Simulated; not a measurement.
# Sr2Ge4Cd4, PBE: a self-consistent calculation at fixed positions

Program: an electronic-structure code (development build), plane waves with its own PAW datasets. The cell is disordered. It was generated, and needn't be a real material.

## Input

Lengths are in Å, energies in eV and positions fractional. Keys for the starting density, mixing and convergence are left out.

```yaml
crystal:
  lattice:
    - [5.911071, 0.022042, 0.732046]
    - [0.950723, 6.567875, 0.279529]
    - [0.448874, 0.325212, 6.365437]
  atoms:
    - { symbol: Sr, position: [0.654343, 0.870421, 0.292918] }
    - { symbol: Sr, position: [0.652827, 0.293598, 0.918731] }
    - { symbol: Ge, position: [0.982577, 0.574528, 0.512575] }
    - { symbol: Ge, position: [0.162072, 0.543202, 0.073118] }
    - { symbol: Ge, position: [0.157982, 0.896803, 0.49978] }
    - { symbol: Ge, position: [0.887644, 0.778923, 0.843068] }
    - { symbol: Cd, position: [0.870803, 0.230935, 0.422801] }
    - { symbol: Cd, position: [0.187988, 0.274627, 0.761608] }
    - { symbol: Cd, position: [0.43667, 0.455799, 0.376789] }
    - { symbol: Cd, position: [0.381825, 0.863478, 0.872942] }
kpoints:
  mp_grid: { grid: [3, 3, 3], shift: [0.0, 0.0, 0.0] }
magnetization:
  spin_polarized: false
scf:
  occupations: { method: fermi_dirac }
  lower_state_search: "off"
hamiltonian:
  pseudopotentials: { kind: paw }
  xc: pbe
basis:
  ecutwfc: 420
```

## Result

- Free energy: -57285.6730 eV per cell, -5728.5673 eV per atom (its zero depends on the PAW datasets)
- Energy extrapolated to zero smearing: -57285.5874 eV per cell
- Valence electrons: 156
- k-points at the start of the run: 14
- Spin: not polarised

Electrons near each atom are the smooth valence density's integral over a sphere (radii in Å: Sr 1.40, Ge 1.40, Cd 1.40). The spheres may overlap, only waves up to 11 Å⁻¹ are summed, and the values aren't ionic charges.

| Atom | Electrons |
|---|---|
| Sr 1 | 8.13 |
| Sr 2 | 8.08 |
| Ge 3 | 13.12 |
| Ge 4 | 12.86 |
| Ge 5 | 12.97 |
| Ge 6 | 12.95 |
| Cd 7 | 18.86 |
| Cd 8 | 18.83 |
| Cd 9 | 18.85 |
| Cd 10 | 18.74 |

Long-wave Fourier components of the smooth valence density, as its integral over the cell times exp(-iG·r), in electrons:

| h k l | d, Å | Re | Im |
|---|---|---|---|
| 0 1 0 | 6.547 | -14.0 | 0.30 |
| 0 0 1 | 6.252 | -17.0 | 12.0 |
| 1 0 0 | 5.792 | 15.9 | -21.3 |
| 0 1 1 | 4.703 | 2.27 | 31.4 |
| 1 0 1 | 4.690 | -0.82 | 2.36 |
| 1 1 0 | 4.660 | 1.28 | 4.83 |
| 0 1 -1 | 4.360 | 10.5 | -0.77 |
| 1 1 1 | 4.152 | -6.37 | -18.8 |
| 1 -1 0 | 4.075 | -8.76 | 8.62 |
| 1 0 -1 | 3.913 | -31.2 | -17.2 |
| 1 -1 1 | 3.545 | 6.47 | 7.24 |
| 1 1 -1 | 3.425 | -31.8 | 29.5 |
| 1 -1 -1 | 3.296 | -20.5 | 1.47 |
| 0 2 0 | 3.274 | -13.9 | 30.2 |

This state isn't known to be the ground state.
